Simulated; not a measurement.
# Cu2Sb2K4, a composed functional: a self-consistent calculation at fixed positions

Program: an electronic-structure code (development build), plane waves with its own PAW datasets. The cell is a known structure type with other elements put in, at an estimated volume. It was generated, and needn't be a real material.

## Input

Lengths are in Å, energies in eV and positions fractional. Keys for the starting density, mixing and convergence are left out.

```yaml
crystal:
  lattice:
    - [5.109438, 4.113481, 0.0]
    - [5.109438, -4.113481, 0.0]
    - [0.0, 0.0, -6.246834]
  atoms:
    - { symbol: Cu, position: [0.5, 0.5, 0.0] }
    - { symbol: Cu, position: [0.5, 0.5, 0.5] }
    - { symbol: Sb, position: [0.2405, 0.7595, 0.75] }
    - { symbol: Sb, position: [0.7595, 0.2405, 0.25] }
    - { symbol: K, position: [0.6861, 0.9685, 0.75] }
    - { symbol: K, position: [0.3139, 0.0315, 0.25] }
    - { symbol: K, position: [0.9685, 0.6861, 0.25] }
    - { symbol: K, position: [0.0315, 0.3139, 0.75] }
kpoints:
  mp_grid: { grid: [2, 2, 2], shift: [0, 0, 0] }
magnetization:
  spin_polarized: false
scf:
  occupations: { method: gaussian, width: 0.0236 }
hamiltonian:
  pseudopotentials: { kind: paw }
  xc:
    exchange: pbe
    correlation: pbe
    exx: { coeff: 0.203, omega: 0.283 }
basis:
  ecutwfc: 420
```

## Result

The hybrid ran on the mesh above. Its free energy and density were then corrected to a 3×3×3 mesh, by adding the change that a PBE run showed between the two meshes.

- Free energy: -32381.3714 eV per cell, -4047.6714 eV per atom (its zero depends on the PAW datasets)
- Valence electrons: 104
- k-points at the start of the run: 6
- Spin: not polarised

Electrons near each atom are the smooth valence density's integral over a sphere (radii in Å: Cu 1.40, Sb 1.40, K 1.40). The spheres may overlap, only waves up to 11 Å⁻¹ are summed, and the values aren't ionic charges.

| Atom | Electrons |
|---|---|
| Cu 1 | 18.29 |
| Cu 2 | 18.29 |
| Sb 3 | 13.17 |
| Sb 4 | 13.17 |
| K 5 | 7.83 |
| K 6 | 7.83 |
| K 7 | 7.83 |
| K 8 | 7.83 |

Long-wave Fourier components of the smooth valence density, as its integral over the cell times exp(-iG·r), in electrons:

| h k l | d, Å | Re | Im |
|---|---|---|---|
| 0 1 0 | 6.408 | -25.1 | 0.00 |
| 1 0 0 | 6.408 | -25.1 | 0.00 |
| 1 1 0 | 5.109 | 43.4 | 0.00 |
| 0 1 1 | 4.473 | -13.8 | 0.00 |
| 0 1 -1 | 4.473 | 13.8 | 0.00 |
| 1 0 1 | 4.473 | 13.8 | 0.00 |
| 1 0 -1 | 4.473 | -13.8 | 0.00 |
| 1 -1 0 | 4.114 | 5.27 | 0.00 |
| 1 -1 1 | 3.436 | -19.6 | 0.00 |
| 1 -1 -1 | 3.436 | 19.6 | 0.00 |
| 0 2 0 | 3.204 | 14.0 | 0.00 |
| 2 0 0 | 3.204 | 14.0 | 0.00 |
| 1 2 0 | 3.147 | -41.9 | 0.00 |
| 2 1 0 | 3.147 | -41.9 | 0.00 |

This state isn't known to be the ground state.
